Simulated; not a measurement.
# Ti2O4, PBE +U: a self-consistent calculation at fixed positions

Program: an electronic-structure code (development build), plane waves with its own PAW datasets. The cell is strained, with displaced atoms. It was generated, and needn't be a real material.

## Input

Lengths are in Å, energies in eV and positions fractional. Keys for the starting density, mixing and convergence are left out.

```yaml
crystal:
  lattice:
    - [-1.85493808, 1.85499346, 4.66603318]
    - [1.85449072, -1.85432426, 4.66558938]
    - [1.85492229, 1.85430846, -4.66576719]
  atoms:
    - { symbol: Ti, position: [0.00408632, 0.02027861, 0.01378676], spin: 1.0 }
    - { symbol: Ti, position: [0.74512853, 0.24775346, 0.49003852], spin: 1.0 }
    - { symbol: O, position: [0.18914647, 0.17377921, 0.00315021] }
    - { symbol: O, position: [0.91744411, 0.42635401, 0.49860348] }
    - { symbol: O, position: [0.56308543, 0.06952851, 0.49104804] }
    - { symbol: O, position: [0.83241448, 0.82560561, 0.01258368] }
kpoints:
  mp_grid: { grid: [5, 5, 7], shift: [0.5, 0.5, 0.0] }
magnetization:
  spin_polarized: true
scf:
  occupations: { method: fermi_dirac, width: 0.0344 }
hamiltonian:
  pseudopotentials: { kind: paw }
  xc: pbe
  hubbard:
    projectors: all-electron-ortho-atomic
    sites: [{ species: Ti, l: d, u_eff: 6.72 }]
total_charge: 2
basis:
  ecutwfc: 420
```

## Result

- Free energy: -7276.5967 eV per cell, -1212.7661 eV per atom (its zero depends on the PAW datasets)
- Energy extrapolated to zero smearing: -7276.5911 eV per cell
- Valence electrons: 46
- k-points at the start of the run: 88
- Spin: collinear
- Total spin moment of the cell: about 0.9 μB

Electrons near each atom are the smooth valence density's integral over a sphere (radii in Å: Ti 1.40, O 0.95). The spheres may overlap, only waves up to 11 Å⁻¹ are summed, and the values aren't ionic charges. The spin moments are the program's own, from other spheres that don't overlap.

| Atom | Electrons | Spin moment, μB |
|---|---|---|
| Ti 1 | 12.87 | 0.00 |
| Ti 2 | 13.16 | 0.00 |
| O 3 | 5.84 | 0.16 |
| O 4 | 5.85 | 0.15 |
| O 5 | 5.79 | 0.22 |
| O 6 | 5.75 | 0.17 |

Long-wave Fourier components of the smooth valence density, as its integral over the cell times exp(-iG·r), in electrons:

| h k l | d, Å | Re | Im |
|---|---|---|---|
| 1 1 -1 | 4.666 | -0.33 | -0.07 |
| 1 0 -1 | 3.447 | 11.5 | -11.8 |
| 1 0 0 | 3.447 | 11.3 | 11.4 |
| 0 1 0 | 3.447 | 12.2 | -12.9 |
| 0 1 -1 | 3.447 | 12.3 | 12.0 |
| 1 -1 0 | 2.623 | -0.05 | -0.42 |
| 0 0 1 | 2.623 | -0.02 | -1.64 |
| 2 1 -1 | 2.384 | -2.22 | 1.66 |
| 2 1 -2 | 2.384 | -0.73 | -1.44 |
| 1 2 -1 | 2.383 | -1.28 | -2.61 |
| 1 2 -2 | 2.383 | -2.16 | 0.81 |
| 2 2 -2 | 2.333 | 7.22 | -1.04 |
| 2 0 -1 | 2.287 | 2.42 | 0.18 |
| 1 1 0 | 2.286 | 2.52 | -0.67 |

This state isn't known to be the ground state.
